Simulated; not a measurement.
# O2C3SeH6, revPBE: a self-consistent calculation at fixed positions

Program: an electronic-structure code (development build), plane waves with its own PAW datasets. The system is an isolated atom, molecule or cluster in a periodic box.

## Input

Lengths are in Å, energies in eV and positions fractional. Keys for the starting density, mixing and convergence are left out.

```yaml
crystal:
  lattice:
    - [11.302032, 0.0, 0.0]
    - [0.0, 11.498945, 0.0]
    - [0.0, 0.0, 9.83693]
  atoms:
    - { symbol: O, position: [0.374380326, 0.55844613, 0.617495093] }
    - { symbol: C, position: [0.385222162, 0.455082136, 0.530366208] }
    - { symbol: Se, position: [0.4527319, 0.672780947, 0.532138967] }
    - { symbol: C, position: [0.598929071, 0.583617861, 0.489987784] }
    - { symbol: C, position: [0.507457562, 0.413260574, 0.512832376] }
    - { symbol: O, position: [0.599985993, 0.485693241, 0.563031915] }
    - { symbol: H, position: [0.332920119, 0.382592915, 0.578135409] }
    - { symbol: H, position: [0.345762383, 0.473890542, 0.428875458] }
    - { symbol: H, position: [0.592384199, 0.56242461, 0.382504907] }
    - { symbol: H, position: [0.667079881, 0.64550158, 0.50895181] }
    - { symbol: H, position: [0.520197023, 0.327219053, 0.556610764] }
    - { symbol: H, position: [0.52515968, 0.396220852, 0.408651201] }
kpoints:
  mp_grid: { grid: [1, 1, 1], shift: [0.0, 0.0, 0.0] }
magnetization:
  spin_polarized: false
scf:
  occupations: { method: fermi_dirac }
  lower_state_search: "off"
hamiltonian:
  pseudopotentials: { kind: paw }
  xc: revpbe
basis:
  ecutwfc: 420
```

## Result

- Free energy: -7459.6384 eV per cell, -621.6365 eV per atom (its zero depends on the PAW datasets)
- Energy extrapolated to zero smearing: -7459.6384 eV per cell
- Valence electrons: 46
- k-points at the start of the run: 1
- Spin: not polarised

Electrons near each atom are the smooth valence density's integral over a sphere (radii in Å: O 0.95, C 1.06, Se 1.40, H 0.66). The spheres may overlap, only waves up to 11 Å⁻¹ are summed, and the values aren't ionic charges.

| Atom | Electrons |
|---|---|
| O 1 | 5.78 |
| C 2 | 4.71 |
| Se 3 | 15.46 |
| C 4 | 4.88 |
| C 5 | 4.92 |
| O 6 | 6.05 |
| H 7 | 0.85 |
| H 8 | 0.87 |
| H 9 | 0.90 |
| H 10 | 0.92 |
| H 11 | 0.90 |
| H 12 | 0.94 |

Long-wave Fourier components of the smooth valence density, as its integral over the cell times exp(-iG·r), in electrons:

| h k l | d, Å | Re | Im |
|---|---|---|---|
| 0 1 0 | 11.499 | -33.3 | 13.2 |
| 1 0 0 | 11.302 | -37.7 | -5.43 |
| 0 0 1 | 9.837 | -40.9 | 9.46 |
| 1 1 0 | 8.060 | 29.4 | -8.50 |
| 1 -1 0 | 8.060 | 23.7 | 14.6 |
| 0 1 1 | 7.475 | 26.2 | -19.1 |
| 0 1 -1 | 7.475 | 32.2 | -4.80 |
| 1 0 1 | 7.420 | 37.0 | -3.13 |
| 1 0 -1 | 7.420 | 30.6 | 11.6 |
| 1 1 1 | 6.235 | -25.6 | 15.5 |
| 1 1 -1 | 6.235 | -26.1 | 1.42 |
| 1 -1 1 | 6.235 | -26.2 | -8.98 |
| 1 -1 -1 | 6.235 | -16.1 | -16.4 |
| 0 2 0 | 5.750 | 8.78 | -11.3 |

This state isn't known to be the ground state.
